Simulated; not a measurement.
# Si4Nb4Rh4, PBE: a self-consistent calculation at fixed positions

Program: an electronic-structure code (development build), plane waves with its own PAW datasets. The cell is a known structure type with other elements put in, then strained and with its atoms displaced. It was generated, and needn't be a real material.

## Input

Lengths are in Å, energies in eV and positions fractional. Keys for the starting density, mixing and convergence are left out.

```yaml
crystal:
  lattice:
    - [6.076537, 0.083384, 0.093222]
    - [0.049079, 3.86586, 0.059494]
    - [0.10687, 0.115875, 7.508956]
  atoms:
    - { symbol: Si, position: [0.798682, 0.212486, 0.602022] }
    - { symbol: Si, position: [0.678876, 0.687239, 0.129082] }
    - { symbol: Si, position: [0.272547, 0.298865, 0.879443] }
    - { symbol: Si, position: [0.201055, 0.731449, 0.343927] }
    - { symbol: Nb, position: [0.038968, 0.213837, 0.174911] }
    - { symbol: Nb, position: [0.460528, 0.737479, 0.666046] }
    - { symbol: Nb, position: [0.519921, 0.237108, 0.33702] }
    - { symbol: Nb, position: [0.00248, 0.772594, 0.845453] }
    - { symbol: Rh, position: [0.119144, 0.24406, 0.572704] }
    - { symbol: Rh, position: [0.369363, 0.740396, 0.043389] }
    - { symbol: Rh, position: [0.632342, 0.318064, 0.916582] }
    - { symbol: Rh, position: [0.8459, 0.713794, 0.446694] }
kpoints:
  mp_grid: { grid: [3, 5, 3], shift: [0.0, 0.0, 0.5] }
magnetization:
  spin_polarized: false
scf:
  occupations: { method: fermi_dirac }
  lower_state_search: "off"
hamiltonian:
  pseudopotentials: { kind: paw }
  xc: pbe
basis:
  ecutwfc: 420
```

## Result

- Free energy: -46368.2867 eV per cell, -3864.0239 eV per atom (its zero depends on the PAW datasets)
- Energy extrapolated to zero smearing: -46368.1921 eV per cell
- Valence electrons: 136
- k-points at the start of the run: 23
- Spin: not polarised

Electrons near each atom are the smooth valence density's integral over a sphere (radii in Å: Si 1.40, Nb 1.40, Rh 1.40). The spheres may overlap, only waves up to 11 Å⁻¹ are summed, and the values aren't ionic charges.

| Atom | Electrons |
|---|---|
| Si 1 | 4.94 |
| Si 2 | 4.60 |
| Si 3 | 4.50 |
| Si 4 | 4.07 |
| Nb 5 | 11.40 |
| Nb 6 | 11.31 |
| Nb 7 | 11.38 |
| Nb 8 | 11.37 |
| Rh 9 | 16.88 |
| Rh 10 | 17.12 |
| Rh 11 | 16.80 |
| Rh 12 | 16.84 |

Long-wave Fourier components of the smooth valence density, as the integral over the cell of the density times exp(-iG·r), in electrons:

| h k l | d, Å | Re | Im |
|---|---|---|---|
| 0 0 1 | 7.504 | -0.06 | 3.86 |
| 1 0 0 | 6.073 | -0.65 | -2.11 |
| 1 0 1 | 4.789 | -15.3 | -4.84 |
| 1 0 -1 | 4.655 | -17.4 | -4.50 |
| 0 1 0 | 3.864 | -6.44 | 0.84 |
| 0 0 2 | 3.752 | 18.4 | 3.35 |
| 0 1 1 | 3.478 | -7.05 | 0.64 |
| 0 1 -1 | 3.393 | 2.14 | 5.53 |
| 1 1 0 | 3.299 | 5.98 | -8.04 |
| 1 0 2 | 3.234 | -22.6 | -2.06 |
| 1 -1 0 | 3.222 | 5.20 | -2.50 |
| 1 0 -2 | 3.151 | 21.7 | 6.05 |
| 1 1 1 | 3.067 | 30.2 | 5.28 |
| 2 0 0 | 3.037 | 17.1 | -3.24 |

This state isn't known to be the ground state.
